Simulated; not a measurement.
# Sr2O6NH3, PBE: a self-consistent calculation at fixed positions

Program: an electronic-structure code (development build), plane waves with its own PAW datasets. The cell is strained, with displaced atoms. It was generated, and needn't be a real material.

## Input

Lengths are in Å, energies in eV and positions fractional. Keys for the starting density, mixing and convergence are left out.

```yaml
crystal:
  lattice:
    - [3.334915, 5.849309, -0.013171]
    - [-3.287053, 5.821676, 0.046503]
    - [-0.032156, 0.01037, 3.60239]
  atoms:
    - { symbol: Sr, position: [0.653827, 0.67238, 0.989614] }
    - { symbol: Sr, position: [0.342804, 0.328923, 0.000844] }
    - { symbol: O, position: [0.998999, 0.211104, 0.988539] }
    - { symbol: O, position: [0.19514, 0.82705, 0.972487] }
    - { symbol: O, position: [0.816283, 0.990473, 0.013582] }
    - { symbol: "N", position: [0.997287, 0.997233, 0.999096] }
    - { symbol: O, position: [0.453371, 0.98884, 0.524705] }
    - { symbol: O, position: [0.004372, 0.54775, 0.538413] }
    - { symbol: O, position: [0.545747, 0.453837, 0.504354] }
    - { symbol: H, position: [0.293574, 0.001055, 0.496436] }
    - { symbol: H, position: [0.985896, 0.703474, 0.507459] }
    - { symbol: H, position: [0.695757, 0.309893, 0.49689] }
kpoints:
  mp_grid: { grid: [3, 3, 5], shift: [0.5, 0.0, 0.5] }
magnetization:
  spin_polarized: false
scf:
  occupations: { method: fermi_dirac }
  lower_state_search: "off"
hamiltonian:
  pseudopotentials: { kind: paw }
  xc: pbe
basis:
  ecutwfc: 420
```

## Result

- Free energy: -10927.9117 eV per cell, -910.6593 eV per atom (its zero depends on the PAW datasets)
- Energy extrapolated to zero smearing: -10927.9117 eV per cell
- Valence electrons: 64
- k-points at the start of the run: 23
- Spin: not polarised

Electrons near each atom are the smooth valence density's integral over a sphere (radii in Å: Sr 1.40, O 0.95, N 1.02, H 0.66). The spheres may overlap, only waves up to 11 Å⁻¹ are summed, and the values aren't ionic charges.

| Atom | Electrons |
|---|---|
| Sr 1 | 8.05 |
| Sr 2 | 8.03 |
| O 3 | 5.66 |
| O 4 | 6.00 |
| O 5 | 5.97 |
| N 6 | 6.35 |
| O 7 | 5.77 |
| O 8 | 5.79 |
| O 9 | 5.82 |
| H 10 | 0.89 |
| H 11 | 1.02 |
| H 12 | 1.05 |

Long-wave Fourier components of the smooth valence density, as its integral over the cell times exp(-iG·r), in electrons:

| h k l | d, Å | Re | Im |
|---|---|---|---|
| 1 1 0 | 5.835 | 0.95 | -1.17 |
| 1 0 0 | 5.779 | 0.28 | -0.27 |
| 0 1 0 | 5.738 | 1.30 | 0.37 |
| 0 0 1 | 3.602 | 12.4 | 3.26 |
| 2 1 0 | 3.366 | 6.16 | 1.91 |
| 1 2 0 | 3.342 | 7.56 | -1.62 |
| 1 -1 0 | 3.311 | 7.51 | -1.16 |
| 0 1 1 | 3.076 | 9.08 | -0.98 |
| 1 0 -1 | 3.075 | 8.56 | -0.59 |
| 1 1 1 | 3.073 | 10.3 | -1.52 |
| 1 1 -1 | 3.057 | 8.38 | 0.51 |
| 1 0 1 | 3.039 | 10.5 | 0.65 |
| 0 1 -1 | 3.026 | 11.1 | 0.09 |
| 2 2 0 | 2.918 | 5.81 | -0.17 |

This state isn't known to be the ground state.
